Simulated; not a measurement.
# OSnC2H4, r2SCAN: a self-consistent calculation at fixed positions

Program: an electronic-structure code (development build), plane waves with its own PAW datasets. The system is an isolated atom, molecule or cluster in a periodic box.

## Input

Lengths are in Å, energies in eV and positions fractional. Keys for the starting density, mixing and convergence are left out.

```yaml
crystal:
  lattice:
    - [12.252691, 0.0, 0.0]
    - [0.0, 15.010385, 0.0]
    - [0.0, 0.0, 12.516303]
  atoms:
    - { symbol: O, position: [0.605636544, 0.678088629, 0.542818806] }
    - { symbol: Sn, position: [0.568457683, 0.566533147, 0.511684568] }
    - { symbol: C, position: [0.522488226, 0.458069512, 0.474389414] }
    - { symbol: C, position: [0.48000419, 0.389651084, 0.543704193] }
    - { symbol: H, position: [0.5443821, 0.426167522, 0.386057587] }
    - { symbol: H, position: [0.449522258, 0.321911371, 0.511638057] }
    - { symbol: H, position: [0.519063307, 0.382448457, 0.613942413] }
    - { symbol: H, position: [0.394363456, 0.415730359, 0.576175239] }
kpoints:
  mp_grid: { grid: [1, 1, 1], shift: [0.0, 0.0, 0.0] }
magnetization:
  spin_polarized: false
scf:
  occupations: { method: fermi_dirac, width: 0.0279 }
  lower_state_search: "off"
hamiltonian:
  pseudopotentials: { kind: paw }
  xc: r2scan
basis:
  ecutwfc: 500
```

## Result

- Free energy: -7167.7938 eV per cell, -895.9742 eV per atom (its zero depends on the PAW datasets)
- Energy extrapolated to zero smearing: -7167.7938 eV per cell
- Valence electrons: 32
- k-points at the start of the run: 1
- Spin: not polarised

Electrons near each atom are the smooth valence density's integral over a sphere (radii in Å: O 0.95, Sn 1.40, C 1.06, H 0.66). The spheres may overlap, only waves up to 11 Å⁻¹ are summed, and the values aren't ionic charges.

| Atom | Electrons |
|---|---|
| O 1 | 5.62 |
| Sn 2 | 13.05 |
| C 3 | 4.39 |
| C 4 | 4.67 |
| H 5 | 0.70 |
| H 6 | 0.80 |
| H 7 | 1.00 |
| H 8 | 0.78 |

Long-wave Fourier components of the smooth valence density, as its integral over the cell times exp(-iG·r), in electrons:

| h k l | d, Å | Re | Im |
|---|---|---|---|
| 0 1 0 | 15.010 | -24.5 | 5.02 |
| 0 0 1 | 12.516 | -30.0 | 3.55 |
| 1 0 0 | 12.253 | -28.1 | 8.84 |
| 0 1 1 | 9.613 | 22.1 | -7.11 |
| 0 1 -1 | 9.613 | 24.0 | -3.05 |
| 1 1 0 | 9.492 | 15.7 | -9.72 |
| 1 -1 0 | 9.492 | 27.9 | -2.88 |
| 1 0 1 | 8.756 | 25.5 | -11.4 |
| 1 0 -1 | 8.756 | 27.2 | -5.51 |
| 1 1 1 | 7.563 | -13.8 | 9.94 |
| 1 1 -1 | 7.563 | -15.6 | 9.26 |
| 1 -1 1 | 7.563 | -26.6 | 5.54 |
| 1 -1 -1 | 7.563 | -26.0 | -0.54 |
| 0 2 0 | 7.505 | 8.91 | -5.00 |

This state isn't known to be the ground state.
